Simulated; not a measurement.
# Li4Cd3Pb, r2SCAN: a self-consistent calculation at fixed positions

Program: an electronic-structure code (development build), plane waves with its own PAW datasets. The cell is a crystal's, with a point defect. It was generated, and needn't be a real material.

## Input

Lengths are in Å, energies in eV and positions fractional. Keys for the starting density, mixing and convergence are left out.

```yaml
crystal:
  lattice:
    - [-3.319587, -0.013798, 3.197347]
    - [3.594696, -0.041174, 3.472456]
    - [-0.027376, 6.839639, -0.054972]
  atoms:
    - { symbol: Li, position: [0.990318, 0.469244, 0.264418] }
    - { symbol: Li, position: [0.483378, 0.089247, 0.711197] }
    - { symbol: Cd, position: [0.985754, 0.003237, 0.982422] }
    - { symbol: Pb, position: [0.522916, 0.484012, 0.558603] }
    - { symbol: Cd, position: [0.993923, 0.56562, 0.817226] }
    - { symbol: Cd, position: [0.521274, 0.023918, 0.28004] }
    - { symbol: Li, position: [0.040068, 0.953782, 0.502784] }
    - { symbol: Li, position: [0.499855, 0.476743, 0.984887] }
kpoints:
  mp_grid: { grid: [4, 4, 3], shift: [0.0, 0.0, 0.5] }
magnetization:
  spin_polarized: false
scf:
  occupations: { method: methfessel_paxton, width: 0.1295 }
  lower_state_search: "off"
hamiltonian:
  pseudopotentials: { kind: paw }
  xc: r2scan
basis:
  ecutwfc: 500
```

## Result

- Free energy: -37546.5585 eV per cell, -4693.3198 eV per atom (its zero depends on the PAW datasets)
- Energy extrapolated to zero smearing: -37546.5587 eV per cell
- Valence electrons: 86
- k-points at the start of the run: 26
- Spin: not polarised

Electrons near each atom are the smooth valence density's integral over a sphere (radii in Å: Li 1.40, Cd 1.40, Pb 1.40). The spheres may overlap, only waves up to 11 Å⁻¹ are summed, and the values aren't ionic charges.

| Atom | Electrons |
|---|---|
| Li 1 | 2.52 |
| Li 2 | 2.96 |
| Cd 3 | 18.84 |
| Pb 4 | 12.22 |
| Cd 5 | 18.95 |
| Cd 6 | 18.74 |
| Li 7 | 2.59 |
| Li 8 | 2.67 |

Long-wave Fourier components of the smooth valence density, as its integral over the cell times exp(-iG·r), in electrons:

| h k l | d, Å | Re | Im |
|---|---|---|---|
| 0 0 1 | 6.839 | 10.0 | 5.36 |
| 0 1 0 | 4.994 | 7.10 | 1.44 |
| 1 0 0 | 4.606 | 6.26 | 5.16 |
| 0 1 -1 | 4.066 | 18.5 | 29.8 |
| 0 1 1 | 4.001 | 4.42 | -23.6 |
| 1 0 -1 | 3.832 | 28.2 | -22.7 |
| 1 0 1 | 3.809 | 30.5 | 23.7 |
| 1 -1 0 | 3.449 | -4.82 | -9.40 |
| 0 0 2 | 3.419 | -2.43 | 13.6 |
| 1 1 0 | 3.326 | -4.29 | 10.7 |
| 1 -1 1 | 3.088 | 11.9 | 8.84 |
| 1 -1 -1 | 3.071 | -2.36 | -5.26 |
| 1 1 -1 | 3.010 | 6.22 | -3.25 |
| 1 1 1 | 2.973 | 2.08 | 8.35 |

This state isn't known to be the ground state.
